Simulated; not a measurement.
# Ba2Zn2P2F2, a composed functional: a self-consistent calculation at fixed positions

Program: an electronic-structure code (development build), plane waves with its own PAW datasets. The cell is strained, with displaced atoms. It was generated, and needn't be a real material.

## Input

Lengths are in Å, energies in eV and positions fractional. Keys for the starting density, mixing and convergence are left out.

```yaml
crystal:
  lattice:
    - [4.382195, 0.028157, -0.123566]
    - [0.028157, 4.219511, -0.089901]
    - [-0.281165, -0.204563, 9.718097]
  atoms:
    - { symbol: Ba, position: [0.233094, 0.246934, 0.331682] }
    - { symbol: Ba, position: [0.754635, 0.744756, 0.670946] }
    - { symbol: Zn, position: [0.241535, 0.751788, 0.999654] }
    - { symbol: Zn, position: [0.744613, 0.252112, 0.998305] }
    - { symbol: P, position: [0.752472, 0.747538, 0.1507] }
    - { symbol: P, position: [0.259499, 0.252463, 0.851519] }
    - { symbol: F, position: [0.2541, 0.750059, 0.493973] }
    - { symbol: F, position: [0.755145, 0.242444, 0.501319] }
kpoints:
  mp_grid: { grid: [3, 3, 1], shift: [0, 0, 0] }
magnetization:
  spin_polarized: false
scf:
  occupations: { method: gaussian, width: 0.2504 }
hamiltonian:
  pseudopotentials: { kind: paw }
  xc:
    exchange: pbe
    correlation: pbe
    exx: { coeff: 0.303, omega: 0.274 }
basis:
  ecutwfc: 420
```

## Result

The hybrid ran on the mesh above. Its free energy and density were then corrected to a 4×4×2 mesh, by adding the change that a PBE run showed between the two meshes.

- Free energy: -21687.3192 eV per cell, -2710.9149 eV per atom (its zero depends on the PAW datasets)
- Valence electrons: 68
- k-points at the start of the run: 5
- Spin: not polarised

Electrons near each atom are the smooth valence density's integral over a sphere (radii in Å: Ba 1.40, Zn 1.40, P 1.39, F 0.96). The spheres may overlap, only waves up to 11 Å⁻¹ are summed, and the values aren't ionic charges.

| Atom | Electrons |
|---|---|
| Ba 1 | 7.33 |
| Ba 2 | 7.32 |
| Zn 3 | 11.14 |
| Zn 4 | 11.15 |
| P 5 | 4.46 |
| P 6 | 4.48 |
| F 7 | 6.74 |
| F 8 | 6.74 |

Long-wave Fourier components of the smooth valence density, as its integral over the cell times exp(-iG·r), in electrons:

| h k l | d, Å | Re | Im |
|---|---|---|---|
| 0 0 1 | 9.700 | 6.13 | -0.04 |
| 0 0 2 | 4.850 | 24.6 | 0.79 |
| 1 0 0 | 4.377 | 0.89 | 0.03 |
| 0 1 0 | 4.216 | 0.14 | 0.00 |
| 1 0 -1 | 4.077 | 4.38 | 0.58 |
| 0 1 -1 | 3.927 | 3.46 | 0.28 |
| 1 0 1 | 3.907 | -4.75 | -0.48 |
| 0 1 1 | 3.809 | -4.02 | -0.18 |
| 1 0 -2 | 3.345 | -11.7 | -0.23 |
| 0 1 -2 | 3.250 | -10.0 | -0.33 |
| 0 0 3 | 3.233 | 9.72 | -0.29 |
| 1 0 2 | 3.161 | 10.5 | -0.06 |
| 0 1 2 | 3.118 | 9.82 | 0.00 |
| 1 1 0 | 3.054 | 17.4 | 0.17 |

This state isn't known to be the ground state.
